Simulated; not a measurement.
# Fe2Cr4S8, r2SCAN: a self-consistent calculation at fixed positions

Program: an electronic-structure code (development build), plane waves with its own PAW datasets. The cell is strained, with displaced atoms. It was generated, and needn't be a real material.

## Input

Lengths are in Å, energies in eV and positions fractional. Keys for the starting density, mixing and convergence are left out.

```yaml
crystal:
  lattice:
    - [-0.044784, 5.002746, 4.812777]
    - [4.959767, -0.025203, 4.793195]
    - [4.928052, 4.95145, 0.006513]
  atoms:
    - { symbol: Fe, position: [0.118236, 0.131654, 0.119934] }
    - { symbol: Fe, position: [0.871948, 0.887995, 0.87079] }
    - { symbol: Cr, position: [0.491949, 0.509691, 0.49715] }
    - { symbol: Cr, position: [0.000774, 0.516269, 0.497233] }
    - { symbol: Cr, position: [0.497236, 0.49569, 0.002536] }
    - { symbol: Cr, position: [0.501773, 0.999555, 0.491294] }
    - { symbol: S, position: [0.239516, 0.263721, 0.271442] }
    - { symbol: S, position: [0.277481, 0.730118, 0.751376] }
    - { symbol: S, position: [0.260468, 0.227012, 0.74292] }
    - { symbol: S, position: [0.750255, 0.282609, 0.733949] }
    - { symbol: S, position: [0.71687, 0.26428, 0.275157] }
    - { symbol: S, position: [0.745868, 0.748069, 0.746835] }
    - { symbol: S, position: [0.266561, 0.734102, 0.272901] }
    - { symbol: S, position: [0.761354, 0.746202, 0.275501] }
kpoints:
  mp_grid: { grid: [3, 3, 3], shift: [0.0, 0.5, 0.0] }
magnetization:
  spin_polarized: false
scf:
  occupations: { method: fermi_dirac }
  lower_state_search: "off"
hamiltonian:
  pseudopotentials: { kind: paw }
  xc: r2scan
total_charge: -1
basis:
  ecutwfc: 500
```

## Result

- Free energy: -29742.2622 eV per cell, -2124.4473 eV per atom (its zero depends on the PAW datasets)
- Energy extrapolated to zero smearing: -29741.8983 eV per cell
- Valence electrons: 137
- k-points at the start of the run: 14
- Spin: not polarised

Electrons near each atom are the smooth valence density's integral over a sphere (radii in Å: Fe 1.40, Cr 1.40, S 1.32). The spheres may overlap, only waves up to 11 Å⁻¹ are summed, and the values aren't ionic charges.

| Atom | Electrons |
|---|---|
| Fe 1 | 15.93 |
| Fe 2 | 15.86 |
| Cr 3 | 13.62 |
| Cr 4 | 13.64 |
| Cr 5 | 13.48 |
| Cr 6 | 13.59 |
| S 7 | 5.52 |
| S 8 | 5.54 |
| S 9 | 5.55 |
| S 10 | 5.55 |
| S 11 | 5.56 |
| S 12 | 5.53 |
| S 13 | 5.57 |
| S 14 | 5.56 |

Long-wave Fourier components of the smooth valence density, as its integral over the cell times exp(-iG·r), in electrons:

| h k l | d, Å | Re | Im |
|---|---|---|---|
| 1 0 0 | 5.721 | -6.06 | -0.13 |
| 0 1 0 | 5.690 | -6.11 | 0.54 |
| 1 1 1 | 5.654 | 7.28 | -0.34 |
| 0 0 1 | 5.643 | -7.70 | -0.52 |
| 1 0 1 | 4.989 | 0.33 | 0.23 |
| 0 1 1 | 4.966 | 0.72 | -1.37 |
| 1 1 0 | 4.800 | 0.80 | 0.90 |
| 1 -1 0 | 3.547 | 24.9 | 1.98 |
| 1 1 2 | 3.493 | -24.7 | -0.07 |
| 2 1 1 | 3.468 | -24.4 | -0.23 |
| 1 0 -1 | 3.456 | 24.6 | -0.53 |
| 0 1 -1 | 3.450 | 24.6 | -4.11 |
| 1 2 1 | 3.447 | -24.3 | 1.10 |
| 2 0 1 | 3.014 | -34.2 | -2.92 |

This state isn't known to be the ground state.
